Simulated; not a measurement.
# HNa3F8, PBE: a self-consistent calculation at fixed positions

Program: an electronic-structure code (development build), plane waves with its own PAW datasets. The cell is a known structure type with other elements put in, then strained and with its atoms displaced. It was generated, and needn't be a real material.

## Input

Lengths are in Å, energies in eV and positions fractional. Keys for the starting density, mixing and convergence are left out.

```yaml
crystal:
  lattice:
    - [-0.015089, 5.233634, -0.046824]
    - [5.124597, -0.015089, 0.017498]
    - [2.537313, 2.655947, -5.072856]
  atoms:
    - { symbol: H, position: [0.994353, 0.005628, 0.994934] }
    - { symbol: Na, position: [0.252084, 0.748481, 0.500289] }
    - { symbol: Na, position: [0.74791, 0.247509, 0.493904] }
    - { symbol: Na, position: [0.497257, 0.500953, 0.994573] }
    - { symbol: F, position: [0.351785, 0.352593, 0.760087] }
    - { symbol: F, position: [0.354706, 0.890251, 0.758956] }
    - { symbol: F, position: [0.878908, 0.879846, 0.773031] }
    - { symbol: F, position: [0.885125, 0.350233, 0.769989] }
    - { symbol: F, position: [0.638938, 0.126728, 0.235424] }
    - { symbol: F, position: [0.641797, 0.649542, 0.231786] }
    - { symbol: F, position: [0.126676, 0.646603, 0.22814] }
    - { symbol: F, position: [0.111071, 0.109415, 0.242743] }
kpoints:
  mp_grid: { grid: [4, 4, 4], shift: [0.5, 0.0, 0.0] }
magnetization:
  spin_polarized: true
scf:
  occupations: { method: fermi_dirac }
hamiltonian:
  pseudopotentials: { kind: paw }
  xc: pbe
basis:
  ecutwfc: 420
```

## Result

- Free energy: -10933.4566 eV per cell, -911.1214 eV per atom (its zero depends on the PAW datasets)
- Energy extrapolated to zero smearing: -10933.2858 eV per cell
- Valence electrons: 84
- k-points at the start of the run: 32
- Spin: collinear
- Total spin moment of the cell: about 4.0 μB

Electrons near each atom are the smooth valence density's integral over a sphere (radii in Å: H 0.66, Na 1.40, F 0.96). The spheres may overlap, only waves up to 11 Å⁻¹ are summed, and the values aren't ionic charges. The spin moments are the program's own, from other spheres that don't overlap.

| Atom | Electrons | Spin moment, μB |
|---|---|---|
| H 1 | 0.21 | -0.06 |
| Na 2 | 8.57 | 0.00 |
| Na 3 | 8.57 | 0.00 |
| Na 4 | 8.57 | 0.00 |
| F 5 | 6.50 | 0.48 |
| F 6 | 6.50 | 0.50 |
| F 7 | 6.49 | 0.50 |
| F 8 | 6.50 | 0.48 |
| F 9 | 6.50 | 0.50 |
| F 10 | 6.49 | 0.50 |
| F 11 | 6.49 | 0.51 |
| F 12 | 6.50 | 0.49 |

Long-wave Fourier components of the smooth valence density, as its integral over the cell times exp(-iG·r), in electrons:

| h k l | d, Å | Re | Im |
|---|---|---|---|
| 0 0 1 | 5.058 | -2.17 | -0.02 |
| 1 0 1 | 4.683 | -3.00 | 0.79 |
| 1 0 0 | 4.614 | -4.38 | -0.48 |
| 0 1 0 | 4.584 | -3.33 | -0.19 |
| 0 1 1 | 4.559 | -4.17 | 0.48 |
| 1 -1 0 | 3.672 | -6.44 | 0.36 |
| 1 1 1 | 3.651 | -6.29 | -1.18 |
| 1 -1 1 | 2.997 | 20.0 | 0.72 |
| 1 1 2 | 2.971 | 20.4 | 1.36 |
| 1 1 0 | 2.949 | 20.6 | 0.23 |
| 1 -1 -1 | 2.947 | 20.1 | -0.57 |
| 1 0 2 | 2.858 | -9.70 | 1.28 |
| 0 1 -1 | 2.825 | -8.88 | 0.58 |
| 1 0 -1 | 2.811 | -7.97 | 0.40 |

This state isn't known to be the ground state.
